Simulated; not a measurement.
# Si2Y, PBE: a self-consistent calculation at fixed positions

Program: an electronic-structure code (development build), plane waves with its own PAW datasets. The cell matches entry 1541215 of the Crystallography Open Database, at 1.014 times its volume per atom.

## Input

Lengths are in Å, energies in eV and positions fractional. Keys for the starting density, mixing and convergence are left out.

```yaml
crystal:
  lattice:
    - [3.868065, 0.0, 0.0]
    - [-1.934032, 3.349845, 0.0]
    - [0.0, 0.0, 4.159426]
  atoms:
    - { symbol: Si, position: [0.3333, 0.6667, 0.5] }
    - { symbol: Si, position: [0.6666, 0.3333, 0.5] }
    - { symbol: "Y", position: [0.0, 0.0, 0.0] }
kpoints:
  mp_grid: { grid: [5, 5, 4], shift: [0.0, 0.0, 0.5] }
magnetization:
  spin_polarized: false
scf:
  occupations: { method: fermi_dirac }
  lower_state_search: "off"
hamiltonian:
  pseudopotentials: { kind: paw }
  xc: pbe
basis:
  ecutwfc: 420
```

## Result

- Free energy: -5121.7293 eV per cell, -1707.2431 eV per atom (its zero depends on the PAW datasets)
- Energy extrapolated to zero smearing: -5121.7081 eV per cell
- Valence electrons: 19
- k-points at the start of the run: 18
- Spin: not polarised

Electrons near each atom are the smooth valence density's integral over a sphere (radii in Å: Si 1.40, Y 1.40). The spheres may overlap, only waves up to 11 Å⁻¹ are summed, and the values aren't ionic charges.

| Atom | Electrons |
|---|---|
| Si 1 | 3.89 |
| Si 2 | 3.89 |
| Y 3 | 8.98 |

Long-wave Fourier components of the smooth valence density, as its integral over the cell times exp(-iG·r), in electrons:

| h k l | d, Å | Re | Im |
|---|---|---|---|
| 0 0 1 | 4.159 | 2.98 | 0.00 |
| 0 1 0 | 3.350 | 4.45 | 0.00 |
| 1 -1 0 | 3.350 | 4.45 | 0.00 |
| 1 0 0 | 3.350 | 4.45 | 0.00 |
| 0 1 1 | 2.609 | 5.04 | 0.00 |
| 0 1 -1 | 2.609 | 5.04 | 0.00 |
| 1 0 1 | 2.609 | 5.04 | 0.00 |
| 1 0 -1 | 2.609 | 5.04 | 0.00 |
| 1 -1 1 | 2.609 | 5.04 | 0.00 |
| 1 -1 -1 | 2.609 | 5.04 | 0.00 |
| 0 0 2 | 2.080 | 3.23 | 0.00 |
| 1 -2 0 | 1.934 | 2.58 | 0.00 |
| 1 1 0 | 1.934 | 2.58 | 0.00 |
| 2 -1 0 | 1.934 | 2.58 | 0.00 |

This state isn't known to be the ground state.
